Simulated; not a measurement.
# Na5ReN6, PBE with spin-orbit coupling: a self-consistent calculation at fixed positions

Program: an electronic-structure code (development build), plane waves with its own PAW datasets. The cell is a known structure type with other elements put in, at an estimated volume. It was generated, and needn't be a real material.

## Input

Lengths are in Å, energies in eV and positions fractional. Keys for the starting density, mixing and convergence are left out.

```yaml
crystal:
  lattice:
    - [2.835228, 4.352464, 0.0]
    - [2.835228, -4.352464, 0.0]
    - [2.004335, 0.0, -5.218739]
  atoms:
    - { symbol: Na, position: [0.6667, 0.3333, 0.0] }
    - { symbol: Na, position: [0.3333, 0.6667, 0.0] }
    - { symbol: Na, position: [0.8263, 0.1737, 0.5] }
    - { symbol: Na, position: [0.1737, 0.8263, 0.5] }
    - { symbol: Na, position: [0.5, 0.5, 0.5] }
    - { symbol: Re, position: [0.0, 0.0, 0.0] }
    - { symbol: "N", position: [0.6552, 0.9306, 0.2129] }
    - { symbol: "N", position: [0.0694, 0.3448, 0.7871] }
    - { symbol: "N", position: [0.3448, 0.0694, 0.7871] }
    - { symbol: "N", position: [0.9306, 0.6552, 0.2129] }
    - { symbol: "N", position: [0.7974, 0.7974, 0.7994] }
    - { symbol: "N", position: [0.2026, 0.2026, 0.2006] }
kpoints:
  mp_grid: { grid: [4, 4, 4], shift: [0.0, 0.0, 0.5] }
magnetization:
  noncollinear: true
  spin_orbit: true
scf:
  occupations: { method: cold, width: 0.1998 }
hamiltonian:
  pseudopotentials: { kind: paw_fr }
  xc: pbe
basis:
  ecutwfc: 420
```

## Result

- Free energy: -20619.9179 eV per cell, -1718.3265 eV per atom (its zero depends on the PAW datasets)
- Energy extrapolated to zero smearing: -20619.9025 eV per cell
- Valence electrons: 90
- k-points at the start of the run: 20
- Spin: spinor wavefunctions, with every site's spin moment under 0.01 μB

Electrons near each atom are the smooth valence density's integral over a sphere (radii in Å: Na 1.40, Re 1.40, N 1.02). The spheres may overlap, only waves up to 11 Å⁻¹ are summed, and the values aren't ionic charges.

| Atom | Electrons |
|---|---|
| Na 1 | 8.94 |
| Na 2 | 8.94 |
| Na 3 | 8.70 |
| Na 4 | 8.70 |
| Na 5 | 8.76 |
| Re 6 | 16.15 |
| N 7 | 4.94 |
| N 8 | 4.94 |
| N 9 | 4.94 |
| N 10 | 4.94 |
| N 11 | 4.84 |
| N 12 | 4.84 |

Long-wave Fourier components of the smooth valence density, as its integral over the cell times exp(-iG·r), in electrons:

| h k l | d, Å | Re | Im |
|---|---|---|---|
| 0 0 1 | 5.219 | 10.8 | 0.00 |
| 0 1 0 | 4.523 | 8.29 | 0.00 |
| 1 0 0 | 4.523 | 8.29 | 0.00 |
| 1 -1 0 | 4.353 | 7.82 | 0.00 |
| 0 1 1 | 4.095 | 7.41 | 0.00 |
| 1 0 1 | 4.095 | 7.41 | 0.00 |
| 1 -1 1 | 3.342 | 4.72 | 0.00 |
| 1 -1 -1 | 3.342 | 4.72 | 0.00 |
| 0 1 -1 | 2.994 | 0.96 | 0.00 |
| 1 0 -1 | 2.994 | 0.96 | 0.00 |
| 1 1 1 | 2.800 | -0.19 | 0.00 |
| 1 1 0 | 2.647 | 23.0 | 0.00 |
| 0 1 2 | 2.637 | -3.08 | 0.00 |
| 1 0 2 | 2.637 | -3.08 | 0.00 |

A later search on this cell and these settings reached a state 37 meV per atom lower, so the state above isn't the ground state.
